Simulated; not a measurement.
# F6TiAg, a composed functional: a self-consistent calculation at fixed positions

Program: an electronic-structure code (development build), plane waves with its own PAW datasets. The cell is a slab in vacuum. It was generated, and needn't be a real material.

## Input

Lengths are in Å, energies in eV and positions fractional. Keys for the starting density, mixing and convergence are left out.

```yaml
crystal:
  lattice:
    - [5.226578, 0.0, 0.0]
    - [-2.263418, 4.689432, 0.0]
    - [0.0, 0.0, 20.72949682]
  atoms:
    - { symbol: F, position: [0.481244, 0.818172, 0.46687023] }
    - { symbol: F, position: [0.140082, 0.551486, 0.58995628] }
    - { symbol: Ti, position: [0.458245, 0.50427, 0.41004372] }
    - { symbol: F, position: [0.175351, 0.212791, 0.47097986] }
    - { symbol: F, position: [0.459627, 0.108773, 0.58367096] }
    - { symbol: F, position: [0.722703, 0.499244, 0.46440969] }
    - { symbol: F, position: [0.851588, 0.944833, 0.58233208] }
    - { symbol: Ag, position: [0.818415, 0.239118, 0.52753841] }
kpoints:
  mp_grid: { grid: [4, 4, 1], shift: [0.5, 0.0, 0.0] }
magnetization:
  spin_polarized: true
scf:
  occupations: { method: fermi_dirac, width: 0.013 }
hamiltonian:
  pseudopotentials: { kind: paw }
  xc: { exchange: r2scan, correlation: pbe }
efield:
  axis: 3
  dipole_correction: true
  amplitude: -0.008
basis:
  ecutwfc: 500
```

## Result

- Free energy: -14958.3773 eV per cell, -1869.7972 eV per atom (its zero depends on the PAW datasets)
- Energy extrapolated to zero smearing: -14958.3773 eV per cell
- Valence electrons: 73
- k-points at the start of the run: 8
- Spin: collinear
- Total spin moment of the cell: about 3.0 μB

Electrons near each atom are the smooth valence density's integral over a sphere (radii in Å: F 0.96, Ti 1.40, Ag 1.40). The spheres may overlap, only waves up to 11 Å⁻¹ are summed, and the values aren't ionic charges. The spin moments are the program's own, from other spheres that don't overlap.

| Atom | Electrons | Spin moment, μB |
|---|---|---|
| F 1 | 6.68 | -0.02 |
| F 2 | 6.45 | 0.61 |
| Ti 3 | 11.15 | 0.73 |
| F 4 | 6.68 | -0.01 |
| F 5 | 6.52 | 0.35 |
| F 6 | 6.78 | -0.03 |
| F 7 | 6.57 | 0.22 |
| Ag 8 | 17.98 | 0.26 |

Long-wave Fourier components of the smooth valence density, as the integral over the cell of the density times exp(-iG·r), in electrons:

| h k l | d, Å | Re | Im |
|---|---|---|---|
| 0 0 1 | 20.730 | -66.9 | 3.62 |
| 0 0 2 | 10.365 | 50.7 | -6.21 |
| 0 0 3 | 6.910 | -29.5 | 6.80 |
| 0 0 4 | 5.182 | 9.34 | -4.82 |
| 1 0 0 | 4.707 | -5.41 | 10.2 |
| 0 1 0 | 4.689 | -5.41 | -15.5 |
| 1 0 1 | 4.590 | 1.66 | -2.64 |
| 1 0 -1 | 4.590 | 6.77 | -18.3 |
| 0 1 1 | 4.574 | 7.06 | 23.1 |
| 0 1 -1 | 4.574 | 1.64 | 7.36 |
| 1 -1 0 | 4.418 | -4.48 | 12.2 |
| 1 -1 1 | 4.321 | 4.21 | -21.0 |
| 1 -1 -1 | 4.321 | 5.90 | -1.70 |
| 1 0 2 | 4.286 | 3.76 | -2.20 |

This state isn't known to be the ground state.
